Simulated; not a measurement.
# ZrC, BLYP: a self-consistent calculation at fixed positions

Program: an electronic-structure code (development build), plane waves with its own PAW datasets. The cell is a known structure type with other elements put in, then strained and with its atoms displaced. It was generated, and needn't be a real material.

## Input

Lengths are in Å, energies in eV and positions fractional. Keys for the starting density, mixing and convergence are left out.

```yaml
crystal:
  lattice:
    - [-0.148238, 2.425595, 2.386647]
    - [2.17758, -0.068782, 2.307192]
    - [2.167066, 2.335625, -0.058268]
  atoms:
    - { symbol: Zr, position: [0.027437, 0.932642, 0.050362] }
    - { symbol: C, position: [0.472749, 0.439523, 0.507886] }
kpoints:
  mp_grid: { grid: [6, 7, 7], shift: [0.5, 0.0, 0.0] }
magnetization:
  spin_polarized: false
scf:
  occupations: { method: fermi_dirac }
  lower_state_search: "off"
hamiltonian:
  pseudopotentials: { kind: paw }
  xc: blyp
basis:
  ecutwfc: 420
```

## Result

- Free energy: -4449.6162 eV per cell, -2224.8081 eV per atom (its zero depends on the PAW datasets)
- Energy extrapolated to zero smearing: -4449.6147 eV per cell
- Valence electrons: 16
- k-points at the start of the run: 147
- Spin: not polarised

Electrons near each atom are the smooth valence density's integral over a sphere (radii in Å: Zr 1.40, C 1.06). The spheres may overlap, only waves up to 11 Å⁻¹ are summed, and the values aren't ionic charges.

| Atom | Electrons |
|---|---|
| Zr 1 | 10.37 |
| C 2 | 3.93 |

Long-wave Fourier components of the smooth valence density, as its integral over the cell times exp(-iG·r), in electrons:

| h k l | d, Å | Re | Im |
|---|---|---|---|
| 1 0 0 | 2.829 | 3.15 | -1.36 |
| 0 1 0 | 2.701 | 2.72 | 1.33 |
| 0 0 1 | 2.687 | 2.75 | -1.51 |
| 1 1 1 | 2.594 | 3.11 | -1.35 |
| 1 0 1 | 2.411 | 5.78 | -1.82 |
| 1 1 0 | 2.373 | 5.75 | 2.06 |
| 0 1 1 | 2.240 | 5.41 | 0.96 |
| 1 -1 0 | 1.699 | 2.46 | -1.35 |
| 2 1 1 | 1.696 | 2.65 | -0.03 |
| 0 1 -1 | 1.686 | 2.19 | 1.70 |
| 1 0 -1 | 1.679 | 2.72 | 0.44 |
| 1 1 2 | 1.588 | 2.12 | -0.39 |
| 1 2 1 | 1.583 | 1.96 | 1.04 |
| 2 0 1 | 1.482 | 0.74 | -0.99 |

This state isn't known to be the ground state.
